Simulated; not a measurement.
# Cr8As6, a composed functional: a self-consistent calculation at fixed positions

Program: an electronic-structure code (development build), plane waves with its own PAW datasets. The cell is disordered. It was generated, and needn't be a real material.

## Input

Lengths are in Å, energies in eV and positions fractional. Keys for the starting density, mixing and convergence are left out.

```yaml
crystal:
  lattice:
    - [5.781944, -0.062426, -1.000449]
    - [-1.451843, 6.639697, -0.319646]
    - [0.135065, 0.180762, 5.986793]
  atoms:
    - { symbol: Cr, position: [0.809885, 0.029372, 0.942059] }
    - { symbol: As, position: [0.816815, 0.117036, 0.494649] }
    - { symbol: Cr, position: [0.179175, 0.569056, 0.458279] }
    - { symbol: As, position: [0.49469, 0.406253, 0.345296] }
    - { symbol: Cr, position: [0.392692, 0.95739, 0.543567] }
    - { symbol: Cr, position: [0.943779, 0.799872, 0.647682] }
    - { symbol: As, position: [0.069753, 0.843137, 0.200805] }
    - { symbol: Cr, position: [0.232773, 0.258096, 0.708869] }
    - { symbol: As, position: [0.82117, 0.509854, 0.148237] }
    - { symbol: As, position: [0.523252, 0.689222, 0.812791] }
    - { symbol: As, position: [0.126959, 0.339165, 0.089914] }
    - { symbol: Cr, position: [0.703966, 0.382694, 0.739582] }
    - { symbol: Cr, position: [0.430437, 0.082425, 0.104486] }
    - { symbol: Cr, position: [0.623165, 0.781783, 0.274015] }
kpoints:
  mp_grid: { grid: [3, 3, 3], shift: [0.0, 0.5, 0.5] }
magnetization:
  spin_polarized: false
scf:
  occupations: { method: fermi_dirac }
  lower_state_search: "off"
hamiltonian:
  pseudopotentials: { kind: paw }
  xc: { exchange: { slater: 0.45, b88: 0.55 }, correlation: lyp }
basis:
  ecutwfc: 420
```

## Result

- Free energy: -55606.3993 eV per cell, -3971.8857 eV per atom (its zero depends on the PAW datasets)
- Energy extrapolated to zero smearing: -55606.0676 eV per cell
- Valence electrons: 202
- k-points at the start of the run: 14
- Spin: not polarised

Electrons near each atom are the smooth valence density's integral over a sphere (radii in Å: Cr 1.40, As 1.40). The spheres may overlap, only waves up to 11 Å⁻¹ are summed, and the values aren't ionic charges.

| Atom | Electrons |
|---|---|
| Cr 1 | 13.35 |
| As 2 | 14.21 |
| Cr 3 | 13.47 |
| As 4 | 14.46 |
| Cr 5 | 13.34 |
| Cr 6 | 13.18 |
| As 7 | 14.30 |
| Cr 8 | 13.23 |
| As 9 | 14.47 |
| As 10 | 14.09 |
| As 11 | 14.33 |
| Cr 12 | 13.33 |
| Cr 13 | 13.23 |
| Cr 14 | 13.44 |

Long-wave Fourier components of the smooth valence density, as its integral over the cell times exp(-iG·r), in electrons:

| h k l | d, Å | Re | Im |
|---|---|---|---|
| 0 1 0 | 6.638 | 1.13 | 0.01 |
| 0 0 1 | 5.915 | -8.34 | -10.5 |
| 1 0 0 | 5.663 | -4.44 | 10.2 |
| 1 -1 0 | 4.865 | 8.96 | 1.03 |
| 0 1 -1 | 4.544 | -7.09 | -13.6 |
| 1 0 -1 | 4.455 | 10.3 | 10.9 |
| 0 1 1 | 4.299 | 7.45 | -1.79 |
| 1 -1 -1 | 3.943 | 17.6 | -6.81 |
| 1 1 0 | 3.908 | -6.87 | 4.29 |
| 1 0 1 | 3.804 | 0.11 | 6.65 |
| 1 -1 1 | 3.595 | -1.79 | 7.02 |
| 1 1 -1 | 3.495 | -23.1 | -25.3 |
| 0 2 0 | 3.319 | 2.46 | 15.9 |
| 1 -2 0 | 3.183 | -11.6 | 3.85 |

This state isn't known to be the ground state.
